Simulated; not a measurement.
# Fe4Se4, a composed functional: a self-consistent calculation at fixed positions

Program: an electronic-structure code (development build), plane waves with its own PAW datasets. The cell is disordered. It was generated, and needn't be a real material.

## Input

Lengths are in Å, energies in eV and positions fractional. Keys for the starting density, mixing and convergence are left out.

```yaml
crystal:
  lattice:
    - [4.771618, -0.061015, 1.202689]
    - [1.169609, 6.073083, -0.521539]
    - [-0.094385, 0.858102, 5.362288]
  atoms:
    - { symbol: Fe, position: [0.367851, 0.588368, 0.539547] }
    - { symbol: Fe, position: [0.984182, 0.300297, 0.493876] }
    - { symbol: Fe, position: [0.525105, 0.959025, 0.729149] }
    - { symbol: Fe, position: [0.892499, 0.739386, 0.3194] }
    - { symbol: Se, position: [0.801337, 0.567007, 0.897679] }
    - { symbol: Se, position: [0.345517, 0.965698, 0.244388] }
    - { symbol: Se, position: [0.954128, 0.057645, 0.940439] }
    - { symbol: Se, position: [0.317081, 0.399136, 0.018032] }
kpoints:
  mp_grid: { grid: [4, 3, 4], shift: [0.5, 0.0, 0.5] }
magnetization:
  spin_polarized: false
scf:
  occupations: { method: cold, width: 0.0564 }
  lower_state_search: "off"
hamiltonian:
  pseudopotentials: { kind: paw }
  xc: { exchange: r2scan, correlation: pbe }
basis:
  ecutwfc: 500
```

## Result

- Free energy: -39838.8363 eV per cell, -4979.8545 eV per atom (its zero depends on the PAW datasets)
- Energy extrapolated to zero smearing: -39838.8361 eV per cell
- Valence electrons: 128
- k-points at the start of the run: 24
- Spin: not polarised

Electrons near each atom are the smooth valence density's integral over a sphere (radii in Å: Fe 1.40, Se 1.40). The spheres may overlap, only waves up to 11 Å⁻¹ are summed, and the values aren't ionic charges.

| Atom | Electrons |
|---|---|
| Fe 1 | 15.05 |
| Fe 2 | 15.05 |
| Fe 3 | 15.06 |
| Fe 4 | 15.12 |
| Se 5 | 14.85 |
| Se 6 | 14.93 |
| Se 7 | 14.92 |
| Se 8 | 14.88 |

Long-wave Fourier components of the smooth valence density, as the integral over the cell of the density times exp(-iG·r), in electrons:

| h k l | d, Å | Re | Im |
|---|---|---|---|
| 0 1 0 | 6.132 | -0.99 | 7.45 |
| 0 0 1 | 5.292 | 2.63 | 2.09 |
| 1 0 0 | 4.752 | 5.62 | -4.79 |
| 0 1 1 | 4.080 | 12.4 | -10.7 |
| 1 1 0 | 4.037 | -15.3 | -10.5 |
| 1 0 1 | 3.988 | -10.3 | -4.60 |
| 0 1 -1 | 3.936 | -1.03 | -4.56 |
| 1 1 1 | 3.587 | 2.41 | 11.3 |
| 1 -1 0 | 3.527 | 5.38 | 11.4 |
| 1 0 -1 | 3.209 | 12.7 | 14.2 |
| 1 -1 1 | 3.143 | 0.95 | -20.7 |
| 0 2 0 | 3.066 | 23.2 | 0.35 |
| 1 1 -1 | 2.931 | -5.34 | 5.30 |
| 1 -1 -1 | 2.763 | 35.4 | -9.93 |

This state isn't known to be the ground state. Spin polarisation was switched off, and a magnetic state may lie much lower.
